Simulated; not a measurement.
# ScHg2O8K3, r2SCAN: a self-consistent calculation at fixed positions

Program: an electronic-structure code (development build), plane waves with its own PAW datasets. The cell is a known structure type with other elements put in, at an estimated volume, with no exact symmetry. It was generated, and needn't be a real material.

## Input

Lengths are in Å, energies in eV and positions fractional. Keys for the starting density, mixing and convergence are left out.

```yaml
crystal:
  lattice:
    - [6.16864196, 0.10818838, 0.21826418]
    - [-2.99062705, 5.06345275, -0.04432788]
    - [0.28304876, 0.09703997, 8.05013582]
  atoms:
    - { symbol: Sc, position: [0.006572, 0.001754, 0.506327] }
    - { symbol: Hg, position: [0.670424, 0.336442, 0.754673] }
    - { symbol: Hg, position: [0.332737, 0.671366, 0.25845] }
    - { symbol: O, position: [0.658177, 0.325566, 0.974269] }
    - { symbol: O, position: [0.336059, 0.662795, 0.034889] }
    - { symbol: O, position: [0.354307, 0.175615, 0.664369] }
    - { symbol: O, position: [0.83184, 0.178355, 0.658897] }
    - { symbol: O, position: [0.8271, 0.652601, 0.655471] }
    - { symbol: O, position: [0.171251, 0.333335, 0.336771] }
    - { symbol: O, position: [0.167389, 0.813684, 0.324599] }
    - { symbol: O, position: [0.655806, 0.827552, 0.332214] }
    - { symbol: K, position: [0.664703, 0.328649, 0.307781] }
    - { symbol: K, position: [0.327842, 0.668923, 0.688331] }
    - { symbol: K, position: [0.012632, 0.010336, 0.005469] }
kpoints:
  mp_grid: { grid: [4, 4, 3], shift: [0.5, 0.0, 0.0] }
magnetization:
  spin_polarized: false
scf:
  occupations: { method: fermi_dirac }
  lower_state_search: "off"
hamiltonian:
  pseudopotentials: { kind: paw }
  xc: r2scan
basis:
  ecutwfc: 500
```

## Result

- Free energy: -38954.9709 eV per cell, -2782.4979 eV per atom (its zero depends on the PAW datasets)
- Energy extrapolated to zero smearing: -38954.7464 eV per cell
- Valence electrons: 126
- k-points at the start of the run: 24
- Spin: not polarised

Electrons near each atom are the smooth valence density's integral over a sphere (radii in Å: Sc 1.40, Hg 1.40, O 0.95, K 1.40). The spheres may overlap, only waves up to 11 Å⁻¹ are summed, and the values aren't ionic charges.

| Atom | Electrons |
|---|---|
| Sc 1 | 9.48 |
| Hg 2 | 20.23 |
| Hg 3 | 20.45 |
| O 4 | 5.68 |
| O 5 | 5.64 |
| O 6 | 5.65 |
| O 7 | 5.75 |
| O 8 | 5.77 |
| O 9 | 5.73 |
| O 10 | 5.91 |
| O 11 | 5.64 |
| K 12 | 7.82 |
| K 13 | 7.82 |
| K 14 | 7.77 |

Long-wave Fourier components of the smooth valence density, as its integral over the cell times exp(-iG·r), in electrons:

| h k l | d, Å | Re | Im |
|---|---|---|---|
| 0 0 1 | 8.034 | -14.7 | -0.76 |
| 1 0 0 | 5.356 | -9.22 | -0.76 |
| 1 -1 0 | 5.195 | -10.2 | -0.77 |
| 0 1 0 | 5.114 | -9.20 | -0.70 |
| 1 0 1 | 4.614 | -33.7 | 0.69 |
| 1 -1 1 | 4.459 | 20.7 | -0.84 |
| 0 1 1 | 4.359 | 21.2 | -2.00 |
| 1 0 -1 | 4.314 | 19.7 | 0.09 |
| 1 -1 -1 | 4.271 | -32.2 | -1.19 |
| 0 1 -1 | 4.270 | -32.3 | -0.63 |
| 0 0 2 | 4.017 | -29.9 | -0.31 |
| 1 0 2 | 3.332 | 21.6 | -1.87 |
| 1 -1 2 | 3.253 | 24.6 | -0.84 |
| 0 1 2 | 3.195 | 23.3 | -2.71 |

This state isn't known to be the ground state.
